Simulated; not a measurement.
# BrLuO4Bi2, PBEsol: a self-consistent calculation at fixed positions

Program: an electronic-structure code (development build), plane waves with its own PAW datasets. The cell is a known structure type with other elements put in, at an estimated volume. It was generated, and needn't be a real material.

## Input

Lengths are in Å, energies in eV and positions fractional. Keys for the starting density, mixing and convergence are left out.

```yaml
crystal:
  lattice:
    - [3.910526, 0.0, 0.0]
    - [0.0, 3.910526, 0.0]
    - [0.0, 0.0, 9.058281]
  atoms:
    - { symbol: Br, position: [0.0, 0.0, 0.5] }
    - { symbol: Lu, position: [0.0, 0.0, 0.0] }
    - { symbol: O, position: [0.5, 0.0, 0.848] }
    - { symbol: O, position: [0.0, 0.5, 0.848] }
    - { symbol: O, position: [0.5, 0.0, 0.152] }
    - { symbol: O, position: [0.0, 0.5, 0.152] }
    - { symbol: Bi, position: [0.5, 0.5, 0.7193] }
    - { symbol: Bi, position: [0.5, 0.5, 0.2807] }
kpoints:
  mp_grid: { grid: [5, 5, 2], shift: [0.0, 0.0, 0.5] }
magnetization:
  spin_polarized: false
scf:
  occupations: { method: gaussian, width: 0.0461 }
  lower_state_search: "off"
hamiltonian:
  pseudopotentials: { kind: paw }
  xc: pbesol
basis:
  ecutwfc: 420
```

## Result

- Free energy: -44081.0277 eV per cell, -5510.1285 eV per atom (its zero depends on the PAW datasets)
- Energy extrapolated to zero smearing: -44081.0277 eV per cell
- Valence electrons: 86
- k-points at the start of the run: 6
- Spin: not polarised

Electrons near each atom are the smooth valence density's integral over a sphere (radii in Å: Br 1.40, Lu 1.40, O 0.95, Bi 1.40). The spheres may overlap, only waves up to 11 Å⁻¹ are summed, and the values aren't ionic charges.

| Atom | Electrons |
|---|---|
| Br 1 | 6.06 |
| Lu 2 | 22.84 |
| O 3 | 5.64 |
| O 4 | 5.64 |
| O 5 | 5.64 |
| O 6 | 5.64 |
| Bi 7 | 12.69 |
| Bi 8 | 12.69 |

Long-wave Fourier components of the smooth valence density, as its integral over the cell times exp(-iG·r), in electrons:

| h k l | d, Å | Re | Im |
|---|---|---|---|
| 0 0 1 | 9.058 | 25.6 | 0.00 |
| 0 0 2 | 4.529 | -1.79 | 0.00 |
| 0 1 0 | 3.910 | 4.14 | 0.00 |
| 1 0 0 | 3.910 | 4.14 | 0.00 |
| 0 1 1 | 3.590 | 18.7 | 0.00 |
| 0 1 -1 | 3.590 | 18.7 | 0.00 |
| 1 0 1 | 3.590 | 18.7 | 0.00 |
| 1 0 -1 | 3.590 | 18.7 | 0.00 |
| 0 0 3 | 3.019 | 5.61 | 0.00 |
| 0 1 2 | 2.960 | 34.1 | 0.00 |
| 0 1 -2 | 2.960 | 34.1 | 0.00 |
| 1 0 2 | 2.960 | 34.1 | 0.00 |
| 1 0 -2 | 2.960 | 34.1 | 0.00 |
| 1 1 0 | 2.765 | 16.1 | 0.00 |

This state isn't known to be the ground state.
